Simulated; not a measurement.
# As2, PBE: a self-consistent calculation at fixed positions

Program: an electronic-structure code (development build), plane waves with its own PAW datasets. The cell is strained, with displaced atoms. It was generated, and needn't be a real material.

## Input

Lengths are in Å, energies in eV and positions fractional. Keys for the starting density, mixing and convergence are left out.

```yaml
crystal:
  lattice:
    - [1.941538, 3.363509, 0.050418]
    - [-1.962314, 3.375505, 0.005447]
    - [0.048979, -2.216177, 3.578092]
  atoms:
    - { symbol: As, position: [0.235333, 0.246408, 0.706718] }
    - { symbol: As, position: [0.771328, 0.783518, 0.338674] }
kpoints:
  mp_grid: { grid: [6, 6, 5], shift: [0.0, 0.5, 0.0] }
magnetization:
  spin_polarized: false
scf:
  occupations: { method: fermi_dirac, width: 0.0849 }
  lower_state_search: "off"
hamiltonian:
  pseudopotentials: { kind: paw }
  xc: pbe
basis:
  ecutwfc: 420
```

## Result

- Free energy: -9712.2138 eV per cell, -4856.1069 eV per atom (its zero depends on the PAW datasets)
- Energy extrapolated to zero smearing: -9712.2115 eV per cell
- Valence electrons: 30
- k-points at the start of the run: 90
- Spin: not polarised

Electrons near each atom are the smooth valence density's integral over a sphere (radii in Å: As 1.40). The spheres may overlap, only waves up to 11 Å⁻¹ are summed, and the values aren't ionic charges.

| Atom | Electrons |
|---|---|
| As 1 | 13.87 |
| As 2 | 13.87 |

Long-wave Fourier components of the smooth valence density, as its integral over the cell times exp(-iG·r), in electrons:

| h k l | d, Å | Re | Im |
|---|---|---|---|
| 0 0 1 | 3.596 | -8.82 | 1.27 |
| 1 0 0 | 3.241 | 2.38 | -0.05 |
| 0 1 0 | 3.220 | 2.43 | -0.23 |
| 1 1 -1 | 3.201 | 3.82 | 0.11 |
| 0 1 -1 | 2.884 | -18.6 | -0.91 |
| 1 1 0 | 2.879 | -18.8 | 2.17 |
| 1 0 -1 | 2.821 | -18.2 | -2.22 |
| 1 0 1 | 2.135 | 13.0 | -2.14 |
| 0 1 1 | 2.098 | 12.5 | -3.02 |
| 1 1 -2 | 2.088 | 12.1 | 2.08 |
| 1 2 -1 | 1.952 | 13.9 | -0.92 |
| 1 -1 0 | 1.952 | 13.9 | 1.02 |
| 2 1 -1 | 1.941 | 13.8 | 0.09 |
| 1 1 1 | 1.831 | 7.53 | -1.98 |

This state isn't known to be the ground state.
